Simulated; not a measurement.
# Pb2Cl2O2H2F, a composed functional: a self-consistent calculation at fixed positions

Program: an electronic-structure code (development build), plane waves with its own PAW datasets. The cell is a crystal's, with a point defect. It was generated, and needn't be a real material.

## Input

Lengths are in Å, energies in eV and positions fractional. Keys for the starting density, mixing and convergence are left out.

```yaml
crystal:
  lattice:
    - [0.014348, 4.205399, 0.020926]
    - [5.750354, -2.083243, -0.028162]
    - [-2.220643, 2.061508, -6.710388]
  atoms:
    - { symbol: Pb, position: [0.179692, 0.091393, 0.75622] }
    - { symbol: Pb, position: [0.79315, 0.888581, 0.239896] }
    - { symbol: Cl, position: [0.42248, 0.680565, 0.814863] }
    - { symbol: Cl, position: [0.565499, 0.316969, 0.189312] }
    - { symbol: O, position: [0.196807, 0.801819, 0.410292] }
    - { symbol: O, position: [0.785389, 0.174112, 0.588895] }
    - { symbol: H, position: [0.100784, 0.618766, 0.405801] }
    - { symbol: H, position: [0.903639, 0.378429, 0.591121] }
    - { symbol: F, position: [0.689017, 0.517757, 0.913565] }
kpoints:
  mp_grid: { grid: [5, 4, 3], shift: [0.5, 0.0, 0.5] }
magnetization:
  spin_polarized: false
scf:
  occupations: { method: methfessel_paxton, width: 0.2572 }
  lower_state_search: "off"
hamiltonian:
  pseudopotentials: { kind: paw }
  xc:
    exchange: { pbe: { weight: 1.0, kappa: 0.516, mu: 0.1914 } }
    correlation: lda
basis:
  ecutwfc: 420
```

## Result

- Free energy: -28053.9680 eV per cell, -3117.1076 eV per atom (its zero depends on the PAW datasets)
- Energy extrapolated to zero smearing: -28053.9522 eV per cell
- Valence electrons: 63
- k-points at the start of the run: 31
- Spin: not polarised

Electrons near each atom are the smooth valence density's integral over a sphere (radii in Å: Pb 1.40, Cl 1.28, O 0.95, H 0.66, F 0.96). The spheres may overlap, only waves up to 11 Å⁻¹ are summed, and the values aren't ionic charges.

| Atom | Electrons |
|---|---|
| Pb 1 | 11.73 |
| Pb 2 | 11.75 |
| Cl 3 | 6.10 |
| Cl 4 | 6.14 |
| O 5 | 5.72 |
| O 6 | 5.62 |
| H 7 | 0.87 |
| H 8 | 0.66 |
| F 9 | 6.59 |

Long-wave Fourier components of the smooth valence density, as its integral over the cell times exp(-iG·r), in electrons:

| h k l | d, Å | Re | Im |
|---|---|---|---|
| 0 0 1 | 6.727 | 0.62 | 3.29 |
| 0 1 0 | 5.471 | 9.70 | 2.05 |
| 0 1 -1 | 5.092 | -18.1 | 2.78 |
| 1 0 0 | 3.901 | -0.45 | 6.06 |
| 1 -1 1 | 3.872 | 11.5 | -3.00 |
| 0 1 1 | 3.715 | -0.34 | -1.47 |
| 1 -1 0 | 3.665 | 8.45 | -4.80 |
| 1 0 1 | 3.655 | 3.85 | 4.85 |
| 0 1 -2 | 3.373 | 1.28 | 5.79 |
| 0 0 2 | 3.364 | -14.8 | 4.85 |
| 1 0 -1 | 3.151 | -16.7 | 4.30 |
| 1 -1 2 | 3.114 | -9.63 | -0.64 |
| 0 2 -1 | 2.865 | -13.3 | -5.12 |
| 1 1 0 | 2.842 | 11.0 | -4.23 |

This state isn't known to be the ground state.
